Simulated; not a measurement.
# B2CaCu2, PBE0: a self-consistent calculation at fixed positions

Program: an electronic-structure code (development build), plane waves with its own PAW datasets. The cell is a known structure type with other elements put in, then strained and with its atoms displaced. It was generated, and needn't be a real material.

## Input

Lengths are in Å, energies in eV and positions fractional. Keys for the starting density, mixing and convergence are left out.

```yaml
crystal:
  lattice:
    - [0.023624, 3.884119, -0.012701]
    - [3.674662, 0.023624, 0.058796]
    - [1.776377, 1.969591, -4.490121]
  atoms:
    - { symbol: B, position: [0.387316, 0.362044, 0.221259], spin: 0.0 }
    - { symbol: B, position: [0.57433, 0.619753, 0.795141], spin: 0.0 }
    - { symbol: Ca, position: [0.008939, 0.97111, 0.004414], spin: 0.0 }
    - { symbol: Cu, position: [0.803458, 0.282548, 0.489639], spin: 1.0 }
    - { symbol: Cu, position: [0.2933, 0.754023, 0.480892], spin: 1.0 }
kpoints:
  mp_grid: { grid: [3, 3, 2], shift: [0, 0, 0] }
magnetization:
  spin_polarized: true
scf:
  occupations: { method: gaussian, width: 0.0247 }
hamiltonian:
  pseudopotentials: { kind: paw }
  xc: pbe0
basis:
  ecutwfc: 420
```

## Result

The hybrid ran on the mesh above. Its free energy and density were then corrected to a 5×5×4 mesh, by adding the change that a PBE run showed between the two meshes.

- Free energy: -15377.1453 eV per cell, -3075.4291 eV per atom (its zero depends on the PAW datasets)
- Valence electrons: 54
- k-points at the start of the run: 10
- Spin: collinear, with every site's spin moment under 0.01 μB

Electrons near each atom are the smooth valence density's integral over a sphere (radii in Å: B 1.15, Ca 1.40, Cu 1.40). The spheres may overlap, only waves up to 11 Å⁻¹ are summed, and the values aren't ionic charges.

| Atom | Electrons |
|---|---|
| B 1 | 2.67 |
| B 2 | 2.55 |
| Ca 3 | 8.60 |
| Cu 4 | 18.82 |
| Cu 5 | 18.86 |

Long-wave Fourier components of the smooth valence density, as its integral over the cell times exp(-iG·r), in electrons:

| h k l | d, Å | Re | Im |
|---|---|---|---|
| 0 0 1 | 4.511 | -24.9 | -3.38 |
| 1 0 1 | 3.576 | 2.08 | -0.33 |
| 1 0 0 | 3.558 | 4.52 | -1.03 |
| 0 1 0 | 3.441 | 1.15 | 1.31 |
| 0 1 1 | 3.364 | 6.90 | 0.86 |
| 1 1 1 | 2.686 | -18.7 | 9.57 |
| 1 -1 0 | 2.652 | -20.0 | 4.13 |
| 1 0 2 | 2.386 | 7.47 | -0.68 |
| 1 0 -1 | 2.370 | 4.85 | 0.03 |
| 0 1 -1 | 2.365 | 6.73 | 0.69 |
| 1 1 0 | 2.327 | 27.6 | -9.68 |
| 1 -1 1 | 2.315 | 29.4 | -3.59 |
| 0 1 2 | 2.291 | 1.01 | 0.29 |
| 1 1 2 | 2.289 | 28.7 | -5.44 |

This state isn't known to be the ground state.
